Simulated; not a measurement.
# Co2La2Si2, PBE: a self-consistent calculation at fixed positions

Program: an electronic-structure code (development build), plane waves with its own PAW datasets. The cell is a known structure type with other elements put in, at an estimated volume. It was generated, and needn't be a real material.

## Input

Lengths are in Å, energies in eV and positions fractional. Keys for the starting density, mixing and convergence are left out.

```yaml
crystal:
  lattice:
    - [4.140431, 0.0, 0.0]
    - [0.0, 4.140431, 0.0]
    - [0.0, 0.0, 6.938233]
  atoms:
    - { symbol: Co, position: [0.0, 0.0, 0.0] }
    - { symbol: Co, position: [0.5, 0.5, 0.0] }
    - { symbol: La, position: [0.0, 0.5, 0.33] }
    - { symbol: La, position: [0.5, 0.0, 0.67] }
    - { symbol: Si, position: [0.0, 0.5, 0.83] }
    - { symbol: Si, position: [0.5, 0.0, 0.17] }
kpoints:
  mp_grid: { grid: [4, 4, 3], shift: [0.5, 0.5, 0.5] }
magnetization:
  spin_polarized: false
scf:
  occupations: { method: fermi_dirac }
  lower_state_search: "off"
hamiltonian:
  pseudopotentials: { kind: paw }
  xc: pbe
basis:
  ecutwfc: 420
```

## Result

- Free energy: -24028.1288 eV per cell, -4004.6881 eV per atom (its zero depends on the PAW datasets)
- Energy extrapolated to zero smearing: -24028.0546 eV per cell
- Valence electrons: 64
- k-points at the start of the run: 6
- Spin: not polarised

Electrons near each atom are the smooth valence density's integral over a sphere (radii in Å: Co 1.39, La 1.40, Si 1.40). The spheres may overlap, only waves up to 11 Å⁻¹ are summed, and the values aren't ionic charges.

| Atom | Electrons |
|---|---|
| Co 1 | 16.87 |
| Co 2 | 16.87 |
| La 3 | 8.31 |
| La 4 | 8.31 |
| Si 5 | 3.56 |
| Si 6 | 3.56 |

Long-wave Fourier components of the smooth valence density, as its integral over the cell times exp(-iG·r), in electrons:

| h k l | d, Å | Re | Im |
|---|---|---|---|
| 0 0 1 | 6.938 | 26.6 | 0.00 |
| 0 1 1 | 3.555 | 0.00 | 6.19 |
| 0 1 -1 | 3.555 | 0.00 | -6.19 |
| 1 0 1 | 3.555 | 0.00 | -6.19 |
| 1 0 -1 | 3.555 | 0.00 | 6.19 |
| 0 0 2 | 3.469 | 19.6 | 0.00 |
| 1 1 0 | 2.928 | 15.3 | 0.00 |
| 1 -1 0 | 2.928 | 15.3 | 0.00 |
| 1 1 1 | 2.697 | 26.3 | 0.00 |
| 1 1 -1 | 2.697 | 26.3 | 0.00 |
| 1 -1 1 | 2.697 | 26.3 | 0.00 |
| 1 -1 -1 | 2.697 | 26.3 | 0.00 |
| 0 1 2 | 2.659 | 0.00 | -6.46 |
| 0 1 -2 | 2.659 | 0.00 | 6.46 |

This state isn't known to be the ground state.
